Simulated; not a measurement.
# Sc10Pb6, PBE: a self-consistent calculation at fixed positions

Program: an electronic-structure code (development build), plane waves with its own PAW datasets. The cell is a slab in vacuum. It was generated, and needn't be a real material.

## Input

Lengths are in Å, energies in eV and positions fractional. Keys for the starting density, mixing and convergence are left out.

```yaml
crystal:
  lattice:
    - [8.411895, 0.0, 0.0]
    - [-0.248271, -15.627349, 0.0]
    - [0.0, 0.0, 13.415251]
  atoms:
    - { symbol: Sc, position: [0.996092, 0.7205, 0.131182] }
    - { symbol: Sc, position: [0.008652, 0.361787, 0.066859] }
    - { symbol: Sc, position: [0.494876, 0.852239, 0.062933] }
    - { symbol: Sc, position: [0.496737, 0.214417, 0.132238] }
    - { symbol: Pb, position: [0.613041, 0.040957, 0.102094] }
    - { symbol: Pb, position: [0.294893, 0.706634, 0.027778] }
    - { symbol: Pb, position: [0.193786, 0.20604, 0.026676] }
    - { symbol: Pb, position: [0.888681, 0.54948, 0.107549] }
    - { symbol: Pb, position: [0.194423, 0.877712, 0.188746] }
    - { symbol: Pb, position: [0.308557, 0.37498, 0.178682] }
    - { symbol: Sc, position: [0.240813, 0.041458, 0.107415] }
    - { symbol: Sc, position: [0.628191, 0.431716, 0.148355] }
    - { symbol: Sc, position: [0.889185, 0.94855, 0.163308] }
    - { symbol: Sc, position: [0.274003, 0.544197, 0.107682] }
    - { symbol: Sc, position: [0.888195, 0.135528, 0.056948] }
    - { symbol: Sc, position: [0.618135, 0.64219, 0.05703] }
kpoints:
  mp_grid: { grid: [2, 2, 1], shift: [0.5, 0.0, 0.0] }
magnetization:
  spin_polarized: false
scf:
  occupations: { method: fermi_dirac }
  lower_state_search: "off"
hamiltonian:
  pseudopotentials: { kind: paw }
  xc: pbe
basis:
  ecutwfc: 420
```

## Result

- Free energy: -92784.4148 eV per cell, -5799.0259 eV per atom (its zero depends on the PAW datasets)
- Energy extrapolated to zero smearing: -92784.0296 eV per cell
- Valence electrons: 194
- k-points at the start of the run: 2
- Spin: not polarised

Electrons near each atom are the smooth valence density's integral over a sphere (radii in Å: Sc 1.40, Pb 1.40). The spheres may overlap, only waves up to 11 Å⁻¹ are summed, and the values aren't ionic charges.

| Atom | Electrons |
|---|---|
| Sc 1 | 9.37 |
| Sc 2 | 9.31 |
| Sc 3 | 9.32 |
| Sc 4 | 9.35 |
| Pb 5 | 12.25 |
| Pb 6 | 12.24 |
| Pb 7 | 12.23 |
| Pb 8 | 12.24 |
| Pb 9 | 12.18 |
| Pb 10 | 12.19 |
| Sc 11 | 9.41 |
| Sc 12 | 9.34 |
| Sc 13 | 9.37 |
| Sc 14 | 9.40 |
| Sc 15 | 9.39 |
| Sc 16 | 9.37 |

Long-wave Fourier components of the smooth valence density, as its integral over the cell times exp(-iG·r), in electrons:

| h k l | d, Å | Re | Im |
|---|---|---|---|
| 0 1 0 | 15.627 | 1.12 | 0.45 |
| 0 0 1 | 13.415 | 141 | -108 |
| 0 1 1 | 10.179 | -0.02 | -1.15 |
| 0 1 -1 | 10.179 | -0.54 | 0.98 |
| 1 0 0 | 8.411 | 0.81 | -25.9 |
| 0 2 0 | 7.814 | 5.45 | -6.33 |
| 1 -1 0 | 7.456 | -1.24 | -1.80 |
| 1 1 0 | 7.358 | -1.43 | 0.80 |
| 1 0 1 | 7.126 | -12.7 | -17.3 |
| 1 0 -1 | 7.126 | 12.1 | -15.3 |
| 0 2 1 | 6.752 | 9.44 | -34.7 |
| 0 2 -1 | 6.752 | -14.4 | -3.67 |
| 0 0 2 | 6.708 | 35.6 | -132 |
| 1 -1 1 | 6.517 | -20.6 | 6.87 |

This state isn't known to be the ground state.
